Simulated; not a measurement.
# Au4In2Nd, r2SCAN: a self-consistent calculation at fixed positions

Program: an electronic-structure code (development build), plane waves with its own PAW datasets. The cell is a crystal's, with a point defect. It was generated, and needn't be a real material.

## Input

Lengths are in Å, energies in eV and positions fractional. Keys for the starting density, mixing and convergence are left out.

```yaml
crystal:
  lattice:
    - [-3.352788, 7.017226, 3.320017]
    - [3.519206, -0.013023, 3.512482]
    - [3.534016, 3.613143, -0.027833]
  atoms:
    - { symbol: Au, position: [0.150727, 0.329204, 0.237651] }
    - { symbol: Au, position: [0.59391, 0.850077, 0.290347] }
    - { symbol: Au, position: [0.361713, 0.128795, 0.747784] }
    - { symbol: Au, position: [0.890064, 0.575157, 0.753358] }
    - { symbol: In, position: [0.997914, 0.025685, 0.022468] }
    - { symbol: In, position: [0.485657, 0.496155, 0.982379] }
    - { symbol: Nd, position: [0.767947, 0.259072, 0.509008] }
kpoints:
  mp_grid: { grid: [3, 4, 5], shift: [0.0, 0.5, 0.0] }
magnetization:
  spin_polarized: false
scf:
  occupations: { method: fermi_dirac }
  lower_state_search: standard
hamiltonian:
  pseudopotentials: { kind: paw }
  xc: r2scan
basis:
  ecutwfc: 500
```

## Result

- Free energy: -71222.1365 eV per cell, -10174.5909 eV per atom (its zero depends on the PAW datasets)
- Energy extrapolated to zero smearing: -71221.9289 eV per cell
- Valence electrons: 116
- k-points at the start of the run: 30
- Spin: not polarised

Electrons near each atom are the smooth valence density's integral over a sphere (radii in Å: Au 1.40, In 1.40, Nd 1.40). The spheres may overlap, only waves up to 11 Å⁻¹ are summed, and the values aren't ionic charges.

| Atom | Electrons |
|---|---|
| Au 1 | 17.82 |
| Au 2 | 17.81 |
| Au 3 | 17.74 |
| Au 4 | 17.90 |
| In 5 | 11.44 |
| In 6 | 11.41 |
| Nd 7 | 11.53 |

Long-wave Fourier components of the smooth valence density, as its integral over the cell times exp(-iG·r), in electrons:

| h k l | d, Å | Re | Im |
|---|---|---|---|
| 1 0 0 | 7.880 | -0.72 | 4.46 |
| 1 0 1 | 4.346 | 0.57 | -9.78 |
| 0 1 0 | 4.256 | -1.99 | -15.9 |
| 0 1 1 | 4.251 | 0.19 | -3.21 |
| 0 0 1 | 4.108 | 7.31 | 0.71 |
| 1 -1 0 | 4.087 | 11.2 | 2.58 |
| 1 1 1 | 4.067 | 9.01 | 1.39 |
| 2 0 0 | 3.940 | 10.9 | 5.16 |
| 2 0 1 | 3.561 | -28.2 | 1.11 |
| 1 -1 -1 | 3.483 | -25.2 | 8.90 |
| 1 1 0 | 3.476 | -27.1 | -11.5 |
| 2 -1 0 | 3.215 | -2.37 | -20.0 |
| 1 0 -1 | 3.198 | 4.74 | -12.0 |
| 2 1 1 | 3.198 | -0.14 | -13.4 |

This state isn't known to be the ground state.
